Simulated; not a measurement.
# H2O2, r2SCAN: a self-consistent calculation at fixed positions

Program: an electronic-structure code (development build), plane waves with its own PAW datasets. The cell is a crystal's, with a point defect. It was generated, and needn't be a real material.

## Input

Lengths are in Å, energies in eV and positions fractional. Keys for the starting density, mixing and convergence are left out.

```yaml
crystal:
  lattice:
    - [1.780033, 3.073364, 0.024267]
    - [-1.806045, 3.088382, 0.013032]
    - [0.015398, 0.029515, 4.894002]
  atoms:
    - { symbol: H, position: [0.331664, 0.332512, 0.425095] }
    - { symbol: H, position: [0.665148, 0.66586, 0.574432] }
    - { symbol: O, position: [0.342562, 0.332559, 0.229887] }
    - { symbol: O, position: [0.668831, 0.664024, 0.764846] }
kpoints:
  mp_grid: { grid: [6, 6, 4], shift: [0.0, 0.5, 0.0] }
magnetization:
  spin_polarized: false
scf:
  occupations: { method: fermi_dirac }
  lower_state_search: "off"
hamiltonian:
  pseudopotentials: { kind: paw }
  xc: r2scan
basis:
  ecutwfc: 500
```

## Result

- Free energy: -1161.3032 eV per cell, -290.3258 eV per atom (its zero depends on the PAW datasets)
- Energy extrapolated to zero smearing: -1161.1832 eV per cell
- Valence electrons: 14
- k-points at the start of the run: 72
- Spin: not polarised

Electrons near each atom are the smooth valence density's integral over a sphere (radii in Å: H 0.66, O 0.95). The spheres may overlap, only waves up to 11 Å⁻¹ are summed, and the values aren't ionic charges.

| Atom | Electrons |
|---|---|
| H 1 | 1.09 |
| H 2 | 1.15 |
| O 3 | 5.49 |
| O 4 | 5.51 |

Long-wave Fourier components of the smooth valence density, as its integral over the cell times exp(-iG·r), in electrons:

| h k l | d, Å | Re | Im |
|---|---|---|---|
| 0 0 1 | 4.894 | 0.07 | 0.02 |
| 0 1 0 | 3.111 | -5.00 | -0.04 |
| 1 0 0 | 3.088 | -5.09 | 0.17 |
| 1 1 0 | 3.081 | -4.71 | 0.09 |
| 0 1 1 | 2.626 | -7.15 | -0.20 |
| 1 0 1 | 2.625 | -7.10 | 0.13 |
| 0 1 -1 | 2.624 | 7.09 | -0.03 |
| 1 1 1 | 2.621 | 7.24 | -0.05 |
| 1 0 -1 | 2.598 | 6.94 | -0.32 |
| 1 1 -1 | 2.593 | -7.18 | 0.30 |
| 0 0 2 | 2.447 | -6.70 | -0.23 |
| 1 0 2 | 1.929 | 2.13 | 0.00 |
| 1 1 2 | 1.927 | 2.91 | 0.02 |
| 0 1 2 | 1.924 | 2.04 | 0.08 |

This state isn't known to be the ground state.
